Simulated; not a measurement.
# F12Fe2Nb2, a composed functional +U: a self-consistent calculation at fixed positions

Program: an electronic-structure code (development build), plane waves with its own PAW datasets. The cell is a slab in vacuum. It was generated, and needn't be a real material.

## Input

Lengths are in Å, energies in eV and positions fractional. Keys for the starting density, mixing and convergence are left out.

```yaml
crystal:
  lattice:
    - [5.317795, 0.0, 0.0]
    - [-2.398296, -5.081792, 0.0]
    - [0.0, 0.0, 25.3223594]
  atoms:
    - { symbol: F, position: [0.84212, 0.177395, 0.36221506] }
    - { symbol: F, position: [0.10808, 0.861201, 0.54536464] }
    - { symbol: F, position: [0.342989, 0.028461, 0.43834233] }
    - { symbol: F, position: [0.624335, 0.739343, 0.62076846] }
    - { symbol: F, position: [0.349251, 0.198787, 0.33567172] }
    - { symbol: F, position: [0.634759, 0.919886, 0.50961789] }
    - { symbol: F, position: [0.439025, 0.5827, 0.41712518] }
    - { symbol: F, position: [0.716232, 0.250052, 0.5952065] }
    - { symbol: F, position: [0.887807, 0.705973, 0.34781305] }
    - { symbol: F, position: [0.182514, 0.389025, 0.52495852] }
    - { symbol: F, position: [0.857415, 0.48343, 0.4588919] }
    - { symbol: F, position: [0.168282, 0.201101, 0.63778977] }
    - { symbol: Fe, position: [0.277437, 0.709252, 0.48783798], spin: 4.0 }
    - { symbol: Fe, position: [0.537514, 0.376042, 0.66432828], spin: -4.0 }
    - { symbol: Nb, position: [0.626715, 0.371207, 0.38606324], spin: 1.0 }
    - { symbol: Nb, position: [0.923782, 0.048718, 0.58199], spin: -1.0 }
kpoints:
  mp_grid: { grid: [4, 4, 1], shift: [0.0, 0.5, 0.0] }
magnetization:
  spin_polarized: true
scf:
  occupations: { method: fermi_dirac }
hamiltonian:
  pseudopotentials: { kind: paw }
  xc:
    exchange: { pbe: { weight: 1.0, kappa: 0.688, mu: 0.21 } }
    correlation: pbe
  hubbard:
    projectors: all-electron-ortho-atomic
    sites: [{ species: Fe, l: d, u: 6.54, j: 0.91 }]
efield:
  axis: 3
  dipole_correction: true
basis:
  ecutwfc: 420
```

## Result

- Free energy: -27723.5782 eV per cell, -1732.7236 eV per atom (its zero depends on the PAW datasets)
- Energy extrapolated to zero smearing: -27723.5208 eV per cell
- Valence electrons: 142
- k-points at the start of the run: 8
- Spin: collinear
- Total spin moment of the cell: about 0.0 μB

Electrons near each atom are the smooth valence density's integral over a sphere (radii in Å: F 0.96, Fe 1.40, Nb 1.40). The spheres may overlap, only waves up to 11 Å⁻¹ are summed, and the values aren't ionic charges. The spin moments are the program's own, from other spheres that don't overlap.

| Atom | Electrons | Spin moment, μB |
|---|---|---|
| F 1 | 6.63 | 0.00 |
| F 2 | 6.72 | 0.02 |
| F 3 | 6.66 | 0.02 |
| F 4 | 6.68 | -0.02 |
| F 5 | 6.66 | 0.00 |
| F 6 | 6.72 | 0.03 |
| F 7 | 6.69 | 0.01 |
| F 8 | 6.72 | 0.00 |
| F 9 | 6.60 | 0.00 |
| F 10 | 6.70 | 0.02 |
| F 11 | 6.67 | 0.01 |
| F 12 | 6.81 | -0.03 |
| Fe 13 | 15.63 | 3.29 |
| Fe 14 | 15.26 | -2.41 |
| Nb 15 | 11.35 | 0.01 |
| Nb 16 | 11.64 | -0.34 |

Long-wave Fourier components of the smooth valence density, as its integral over the cell times exp(-iG·r), in electrons:

| h k l | d, Å | Re | Im |
|---|---|---|---|
| 0 0 1 | 25.322 | -112 | 2.83 |
| 0 0 2 | 12.661 | 44.9 | -2.87 |
| 0 0 3 | 8.441 | 12.3 | 0.46 |
| 0 0 4 | 6.331 | -27.3 | 1.70 |
| 0 1 0 | 5.082 | -6.85 | -12.9 |
| 0 0 5 | 5.064 | 5.43 | -1.90 |
| 0 1 1 | 4.982 | 8.74 | 4.60 |
| 0 1 -1 | 4.982 | -2.58 | 0.65 |
| 1 0 0 | 4.809 | -14.0 | 2.65 |
| 1 0 1 | 4.725 | 6.30 | -1.35 |
| 1 0 -1 | 4.725 | 8.57 | 4.98 |
| 0 1 2 | 4.716 | -2.25 | 9.92 |
| 0 1 -2 | 4.716 | 10.8 | 28.3 |
| 1 -1 0 | 4.611 | 6.50 | -9.13 |

This state isn't known to be the ground state.
